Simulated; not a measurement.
# La2Co2AlC, a composed functional: a self-consistent calculation at fixed positions

Program: an electronic-structure code (development build), plane waves with its own PAW datasets. The cell is strained, with displaced atoms. It was generated, and needn't be a real material.

## Input

Lengths are in Å, energies in eV and positions fractional. Keys for the starting density, mixing and convergence are left out.

```yaml
crystal:
  lattice:
    - [-2.115772, 3.175809, 4.689474]
    - [4.317995, 0.02881, 0.020407]
    - [2.157884, 3.159552, -4.659155]
  atoms:
    - { symbol: La, position: [0.197404, 0.657658, 0.767529] }
    - { symbol: La, position: [0.856649, 0.329577, 0.202759] }
    - { symbol: Co, position: [0.27921, 0.011727, 0.24135] }
    - { symbol: Co, position: [0.7177, 0.978216, 0.726332] }
    - { symbol: Al, position: [0.531193, 0.544862, 0.476795] }
    - { symbol: C, position: [0.985032, 0.964436, 0.974338] }
kpoints:
  mp_grid: { grid: [4, 5, 4], shift: [0.0, 0.5, 0.5] }
magnetization:
  spin_polarized: false
scf:
  occupations: { method: fermi_dirac }
  lower_state_search: "off"
hamiltonian:
  pseudopotentials: { kind: paw }
  xc: { exchange: { pbe: 0.74, slater: 0.26 }, correlation: lyp }
basis:
  ecutwfc: 420
```

## Result

- Free energy: -23347.3159 eV per cell, -3891.2193 eV per atom (its zero depends on the PAW datasets)
- Energy extrapolated to zero smearing: -23347.2256 eV per cell
- Valence electrons: 63
- k-points at the start of the run: 40
- Spin: not polarised

Electrons near each atom are the smooth valence density's integral over a sphere (radii in Å: La 1.40, Co 1.39, Al 1.40, C 1.06). The spheres may overlap, only waves up to 11 Å⁻¹ are summed, and the values aren't ionic charges.

| Atom | Electrons |
|---|---|
| La 1 | 8.19 |
| La 2 | 8.20 |
| Co 3 | 16.94 |
| Co 4 | 17.27 |
| Al 5 | 2.07 |
| C 6 | 4.13 |

Long-wave Fourier components of the smooth valence density, as its integral over the cell times exp(-iG·r), in electrons:

| h k l | d, Å | Re | Im |
|---|---|---|---|
| 1 0 0 | 5.271 | 2.86 | -0.59 |
| 0 0 1 | 5.225 | 3.17 | 0.40 |
| 1 0 -1 | 4.684 | 24.1 | -0.69 |
| 0 1 0 | 3.935 | 24.0 | 1.69 |
| 1 -1 -1 | 3.907 | 28.0 | -3.70 |
| 0 1 1 | 3.590 | -10.4 | -0.96 |
| 1 -1 0 | 3.546 | -8.77 | 1.93 |
| 1 0 1 | 3.167 | -13.7 | -2.86 |
| 1 1 0 | 2.868 | -0.97 | -0.30 |
| 1 -1 -2 | 2.831 | 8.46 | -3.61 |
| 0 1 -1 | 2.830 | 9.32 | -0.42 |
| 2 -1 -1 | 2.824 | 2.04 | -2.44 |
| 2 0 -1 | 2.812 | -12.1 | 3.63 |
| 1 0 -2 | 2.791 | -1.05 | 1.16 |

This state isn't known to be the ground state.
